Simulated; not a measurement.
# SrCl6Cr, r2SCAN: a self-consistent calculation at fixed positions

Program: an electronic-structure code (development build), plane waves with its own PAW datasets. The cell is a known structure type with other elements put in, then strained and with its atoms displaced. It was generated, and needn't be a real material.

## Input

Lengths are in Å, energies in eV and positions fractional. Keys for the starting density, mixing and convergence are left out.

```yaml
crystal:
  lattice:
    - [4.45762, 2.691706, 2.834746]
    - [-4.34542, 2.498354, 2.833863]
    - [-0.111347, -5.188915, 2.833278]
  atoms:
    - { symbol: Sr, position: [0.498198, 0.50905, 0.475956] }
    - { symbol: Cl, position: [0.328313, 0.907192, 0.312842] }
    - { symbol: Cl, position: [0.266406, 0.234265, 0.87347] }
    - { symbol: Cl, position: [0.894295, 0.252113, 0.265494] }
    - { symbol: Cl, position: [0.785256, 0.039838, 0.690324] }
    - { symbol: Cl, position: [0.107647, 0.793494, 0.744725] }
    - { symbol: Cl, position: [0.702047, 0.685211, 0.08966] }
    - { symbol: Cr, position: [0.968965, 0.972899, 0.95219] }
kpoints:
  mp_grid: { grid: [3, 3, 3], shift: [0.5, 0.5, 0.0] }
magnetization:
  spin_polarized: false
scf:
  occupations: { method: gaussian, width: 0.0701 }
  lower_state_search: "off"
hamiltonian:
  pseudopotentials: { kind: paw }
  xc: r2scan
basis:
  ecutwfc: 500
```

## Result

- Free energy: -13446.6516 eV per cell, -1680.8314 eV per atom (its zero depends on the PAW datasets)
- Energy extrapolated to zero smearing: -13446.6316 eV per cell
- Valence electrons: 66
- k-points at the start of the run: 14
- Spin: not polarised

Electrons near each atom are the smooth valence density's integral over a sphere (radii in Å: Sr 1.40, Cl 1.28, Cr 1.40). The spheres may overlap, only waves up to 11 Å⁻¹ are summed, and the values aren't ionic charges.

| Atom | Electrons |
|---|---|
| Sr 1 | 7.87 |
| Cl 2 | 6.23 |
| Cl 3 | 6.27 |
| Cl 4 | 6.20 |
| Cl 5 | 6.67 |
| Cl 6 | 6.60 |
| Cl 7 | 6.21 |
| Cr 8 | 14.66 |

Long-wave Fourier components of the smooth valence density, as its integral over the cell times exp(-iG·r), in electrons:

| h k l | d, Å | Re | Im |
|---|---|---|---|
| 1 0 0 | 5.750 | 9.74 | 2.44 |
| 0 0 1 | 5.738 | 8.24 | 3.30 |
| 0 1 0 | 5.632 | 14.7 | 3.55 |
| 1 0 -1 | 4.555 | 12.2 | -5.50 |
| 1 -1 0 | 4.398 | 17.7 | 1.14 |
| 0 1 -1 | 4.385 | 12.4 | -6.16 |
| 0 1 1 | 3.733 | 10.6 | 8.45 |
| 1 1 0 | 3.731 | 16.1 | -1.00 |
| 1 0 1 | 3.700 | 16.5 | 9.47 |
| 1 -1 -1 | 3.546 | 10.9 | -9.49 |
| 1 1 -1 | 3.537 | 12.7 | -0.95 |
| 1 -1 1 | 3.438 | 14.1 | 5.31 |
| 2 0 0 | 2.875 | 3.62 | 6.55 |
| 0 0 2 | 2.869 | 1.75 | 7.59 |

This state isn't known to be the ground state.
